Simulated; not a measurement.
# S4GeHgCu2, PBE: a self-consistent calculation at fixed positions

Program: an electronic-structure code (development build), plane waves with its own PAW datasets. The cell is strained, with displaced atoms. It was generated, and needn't be a real material.

## Input

Lengths are in Å, energies in eV and positions fractional. Keys for the starting density, mixing and convergence are left out.

```yaml
crystal:
  lattice:
    - [-0.073834, 5.337905, 0.089225]
    - [5.428523, -0.073834, -0.024437]
    - [2.700819, 2.546325, -5.2797]
  atoms:
    - { symbol: S, position: [0.376049, 0.359791, 0.747763] }
    - { symbol: S, position: [0.57139, 0.125526, 0.266492] }
    - { symbol: S, position: [0.89434, 0.865264, 0.742366] }
    - { symbol: S, position: [0.098836, 0.59904, 0.294901] }
    - { symbol: Ge, position: [0.495839, 0.491813, 0.014261] }
    - { symbol: Hg, position: [0.972019, 0.994057, 0.005908] }
    - { symbol: Cu, position: [0.72641, 0.258911, 0.532126] }
    - { symbol: Cu, position: [0.25682, 0.721921, 0.490066] }
kpoints:
  mp_grid: { grid: [4, 4, 4], shift: [0.0, 0.5, 0.0] }
magnetization:
  spin_polarized: false
scf:
  occupations: { method: fermi_dirac }
  lower_state_search: "off"
hamiltonian:
  pseudopotentials: { kind: paw }
  xc: pbe
basis:
  ecutwfc: 420
```

## Result

- Free energy: -34967.9306 eV per cell, -4370.9913 eV per atom (its zero depends on the PAW datasets)
- Energy extrapolated to zero smearing: -34967.9214 eV per cell
- Valence electrons: 96
- k-points at the start of the run: 32
- Spin: not polarised

Electrons near each atom are the smooth valence density's integral over a sphere (radii in Å: S 1.32, Ge 1.40, Hg 1.40, Cu 1.40). The spheres may overlap, only waves up to 11 Å⁻¹ are summed, and the values aren't ionic charges.

| Atom | Electrons |
|---|---|
| S 1 | 5.59 |
| S 2 | 5.54 |
| S 3 | 5.51 |
| S 4 | 5.61 |
| Ge 5 | 13.07 |
| Hg 6 | 18.91 |
| Cu 7 | 18.87 |
| Cu 8 | 19.05 |

Long-wave Fourier components of the smooth valence density, as its integral over the cell times exp(-iG·r), in electrons:

| h k l | d, Å | Re | Im |
|---|---|---|---|
| 0 0 1 | 5.310 | -7.30 | 0.86 |
| 0 1 1 | 4.849 | 13.1 | 0.33 |
| 1 0 0 | 4.830 | 1.13 | 1.36 |
| 0 1 0 | 4.816 | 0.36 | -0.89 |
| 1 0 1 | 4.705 | 2.33 | 4.21 |
| 1 -1 0 | 3.857 | -5.82 | -0.27 |
| 1 1 1 | 3.753 | -6.48 | 1.71 |
| 1 -1 -1 | 3.165 | 51.7 | -6.30 |
| 1 1 0 | 3.090 | 49.7 | 17.5 |
| 1 -1 1 | 3.078 | 52.2 | 8.61 |
| 1 1 2 | 3.040 | 50.3 | -10.5 |
| 1 0 -1 | 2.995 | 8.95 | 2.10 |
| 0 1 2 | 2.976 | -8.18 | 1.34 |
| 0 1 -1 | 2.954 | 3.18 | -1.01 |

This state isn't known to be the ground state.
